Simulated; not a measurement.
# Ba3Cd2As4, a composed functional: a self-consistent calculation at fixed positions

Program: an electronic-structure code (development build), plane waves with its own PAW datasets. The cell is a slab in vacuum. It was generated, and needn't be a real material.

## Input

Lengths are in Å, energies in eV and positions fractional. Keys for the starting density, mixing and convergence are left out.

```yaml
crystal:
  lattice:
    - [7.059098, 0.0, 0.0]
    - [0.132375, 4.661298, 0.0]
    - [0.0, 0.0, 22.53168189]
  atoms:
    - { symbol: Ba, position: [0.506522, 0.100037, 0.37724658] }
    - { symbol: Ba, position: [0.849978, 0.519116, 0.52825694] }
    - { symbol: Ba, position: [0.439013, 0.502776, 0.62275342] }
    - { symbol: Cd, position: [0.227508, 0.126864, 0.51215413] }
    - { symbol: Cd, position: [0.124773, 0.497331, 0.38321542] }
    - { symbol: As, position: [0.9483, 0.033341, 0.40997498] }
    - { symbol: As, position: [0.422873, 0.542282, 0.48130647] }
    - { symbol: As, position: [0.099608, 0.029573, 0.60786806] }
    - { symbol: As, position: [0.791305, 0.034504, 0.61010111] }
kpoints:
  mp_grid: { grid: [3, 4, 1], shift: [0.0, 0.5, 0.0] }
magnetization:
  spin_polarized: false
scf:
  occupations: { method: fermi_dirac }
  lower_state_search: "off"
hamiltonian:
  pseudopotentials: { kind: paw }
  xc: { exchange: slater, correlation: lda }
efield:
  axis: 3
  dipole_correction: true
  amplitude: -0.127
basis:
  ecutwfc: 420
```

## Result

- Free energy: -52672.4476 eV per cell, -5852.4942 eV per atom (its zero depends on the PAW datasets)
- Energy extrapolated to zero smearing: -52672.3512 eV per cell
- Valence electrons: 130
- k-points at the start of the run: 6
- Spin: not polarised

Electrons near each atom are the smooth valence density's integral over a sphere (radii in Å: Ba 1.40, Cd 1.40, As 1.40). The spheres may overlap, only waves up to 11 Å⁻¹ are summed, and the values aren't ionic charges.

| Atom | Electrons |
|---|---|
| Ba 1 | 7.36 |
| Ba 2 | 7.45 |
| Ba 3 | 7.36 |
| Cd 4 | 18.96 |
| Cd 5 | 18.74 |
| As 6 | 13.95 |
| As 7 | 14.08 |
| As 8 | 14.38 |
| As 9 | 14.31 |

Long-wave Fourier components of the smooth valence density, as its integral over the cell times exp(-iG·r), in electrons:

| h k l | d, Å | Re | Im |
|---|---|---|---|
| 0 0 1 | 22.532 | -109 | -0.88 |
| 0 0 2 | 11.266 | 56.5 | 1.17 |
| 0 0 3 | 7.511 | -1.62 | -0.68 |
| 1 0 0 | 7.056 | 21.1 | -24.1 |
| 1 0 1 | 6.734 | -24.5 | 18.3 |
| 1 0 -1 | 6.734 | -8.26 | 25.6 |
| 1 0 2 | 5.980 | 15.6 | -11.9 |
| 1 0 -2 | 5.980 | -7.79 | -21.8 |
| 0 0 4 | 5.633 | -30.2 | -0.35 |
| 1 0 3 | 5.143 | 3.09 | 9.33 |
| 1 0 -3 | 5.143 | 20.6 | 15.0 |
| 0 1 0 | 4.661 | 12.5 | -19.3 |
| 0 1 1 | 4.565 | -9.54 | 30.4 |
| 0 1 -1 | 4.565 | -10.1 | 2.72 |

This state isn't known to be the ground state.
